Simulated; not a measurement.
# Si2La, PBE with spin-orbit coupling: a self-consistent calculation at fixed positions

Program: an electronic-structure code (development build), plane waves with its own PAW datasets. The cell is a known structure type with other elements put in, then strained and with its atoms displaced. It was generated, and needn't be a real material.

## Input

Lengths are in Å, energies in eV and positions fractional. Keys for the starting density, mixing and convergence are left out.

```yaml
crystal:
  lattice:
    - [3.941553, 0.044117, -0.006894]
    - [-1.93257, 3.415073, 0.026851]
    - [-0.007876, 0.030872, 4.563618]
  atoms:
    - { symbol: Si, position: [0.229339, 0.621491, 0.550816] }
    - { symbol: Si, position: [0.722325, 0.358934, 0.506038] }
    - { symbol: La, position: [0.951852, 0.027333, 0.001085] }
kpoints:
  mp_grid: { grid: [5, 5, 4], shift: [0.0, 0.0, 0.0] }
magnetization:
  noncollinear: true
  spin_orbit: true
scf:
  occupations: { method: fermi_dirac }
hamiltonian:
  pseudopotentials: { kind: paw_fr }
  xc: pbe
basis:
  ecutwfc: 420
```

## Result

- Free energy: -7525.5240 eV per cell, -2508.5080 eV per atom (its zero depends on the PAW datasets)
- Energy extrapolated to zero smearing: -7525.5066 eV per cell
- Valence electrons: 19
- k-points at the start of the run: 51
- Spin: spinor wavefunctions, with every site's spin moment under 0.01 μB

Electrons near each atom are the smooth valence density's integral over a sphere (radii in Å: Si 1.40, La 1.40). The spheres may overlap, only waves up to 11 Å⁻¹ are summed, and the values aren't ionic charges.

| Atom | Electrons |
|---|---|
| Si 1 | 4.02 |
| Si 2 | 4.02 |
| La 3 | 8.31 |

Long-wave Fourier components of the smooth valence density, as its integral over the cell times exp(-iG·r), in electrons:

| h k l | d, Å | Re | Im |
|---|---|---|---|
| 0 0 1 | 4.563 | 2.22 | 0.81 |
| 1 0 0 | 3.452 | 4.82 | 1.51 |
| 0 1 0 | 3.436 | 2.69 | -1.00 |
| 1 -1 0 | 3.386 | 2.07 | 2.02 |
| 0 1 1 | 2.763 | 4.40 | -0.73 |
| 1 0 1 | 2.758 | 3.35 | 0.99 |
| 1 0 -1 | 2.748 | 2.84 | 0.90 |
| 1 -1 -1 | 2.732 | 4.33 | 1.92 |
| 0 1 -1 | 2.727 | 4.57 | -0.21 |
| 1 -1 1 | 2.707 | 3.92 | 1.37 |
| 0 0 2 | 2.282 | 2.65 | -0.24 |
| 1 1 0 | 2.000 | 1.28 | 0.17 |
| 2 -1 0 | 1.970 | 0.80 | 0.89 |
| 1 -2 0 | 1.962 | 1.10 | 0.76 |

This state isn't known to be the ground state.
